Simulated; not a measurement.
# KO3H6, a composed functional: a self-consistent calculation at fixed positions

Program: an electronic-structure code (development build), plane waves with its own PAW datasets. The system is an isolated atom, molecule or cluster in a periodic box.

## Input

Lengths are in Å, energies in eV and positions fractional. Keys for the starting density, mixing and convergence are left out.

```yaml
crystal:
  lattice:
    - [15.766641, 0.0, 0.0]
    - [0.0, 14.552429, 0.0]
    - [0.0, 0.0, 16.337313]
  atoms:
    - { symbol: K, position: [0.495123711, 0.41646344, 0.515628901] }
    - { symbol: O, position: [0.624094043, 0.448145916, 0.629404034] }
    - { symbol: H, position: [0.664247062, 0.496342756, 0.629402012] }
    - { symbol: H, position: [0.639423339, 0.40843291, 0.67597511] }
    - { symbol: O, position: [0.569011633, 0.411828898, 0.364654741] }
    - { symbol: H, position: [0.605721907, 0.463154973, 0.340981744] }
    - { symbol: H, position: [0.567987992, 0.363767171, 0.32402489] }
    - { symbol: O, position: [0.393858024, 0.573085007, 0.518930396] }
    - { symbol: H, position: [0.41159856, 0.636232829, 0.511186569] }
    - { symbol: H, position: [0.335752938, 0.576883746, 0.531102035] }
kpoints:
  mp_grid: { grid: [1, 1, 1], shift: [0.0, 0.0, 0.0] }
magnetization:
  spin_polarized: true
scf:
  occupations: { method: fermi_dirac }
hamiltonian:
  pseudopotentials: { kind: paw }
  xc: { exchange: pbe, correlation: none }
basis:
  ecutwfc: 420
```

## Result

- Free energy: -3289.0861 eV per cell, -328.9086 eV per atom (its zero depends on the PAW datasets)
- Energy extrapolated to zero smearing: -3289.0140 eV per cell
- Valence electrons: 33
- k-points at the start of the run: 1
- Spin: collinear, with every site's spin moment under 0.01 μB

Electrons near each atom are the smooth valence density's integral over a sphere (radii in Å: K 1.40, O 0.95, H 0.66). The spheres may overlap, only waves up to 11 Å⁻¹ are summed, and the values aren't ionic charges.

| Atom | Electrons |
|---|---|
| K 1 | 7.78 |
| O 2 | 5.94 |
| H 3 | 1.11 |
| H 4 | 1.00 |
| O 5 | 5.89 |
| H 6 | 0.91 |
| H 7 | 1.05 |
| O 8 | 5.96 |
| H 9 | 1.04 |
| H 10 | 1.12 |

Long-wave Fourier components of the smooth valence density, as its integral over the cell times exp(-iG·r), in electrons:

| h k l | d, Å | Re | Im |
|---|---|---|---|
| 0 0 1 | 16.337 | -26.6 | 1.53 |
| 1 0 0 | 15.767 | -27.1 | 3.97 |
| 0 1 0 | 14.552 | -28.3 | -7.02 |
| 1 0 1 | 11.345 | 21.1 | -0.82 |
| 1 0 -1 | 11.345 | 23.0 | -0.69 |
| 0 1 1 | 10.867 | 21.5 | 2.64 |
| 0 1 -1 | 10.867 | 24.1 | 6.38 |
| 1 1 0 | 10.694 | 28.8 | 2.88 |
| 1 -1 0 | 10.694 | 17.4 | -10.3 |
| 1 1 1 | 8.947 | -20.6 | -2.94 |
| 1 1 -1 | 8.947 | -25.8 | -4.38 |
| 1 -1 1 | 8.947 | -14.9 | 5.61 |
| 1 -1 -1 | 8.947 | -14.2 | 5.13 |
| 0 0 2 | 8.169 | 12.6 | -3.44 |

This state isn't known to be the ground state.
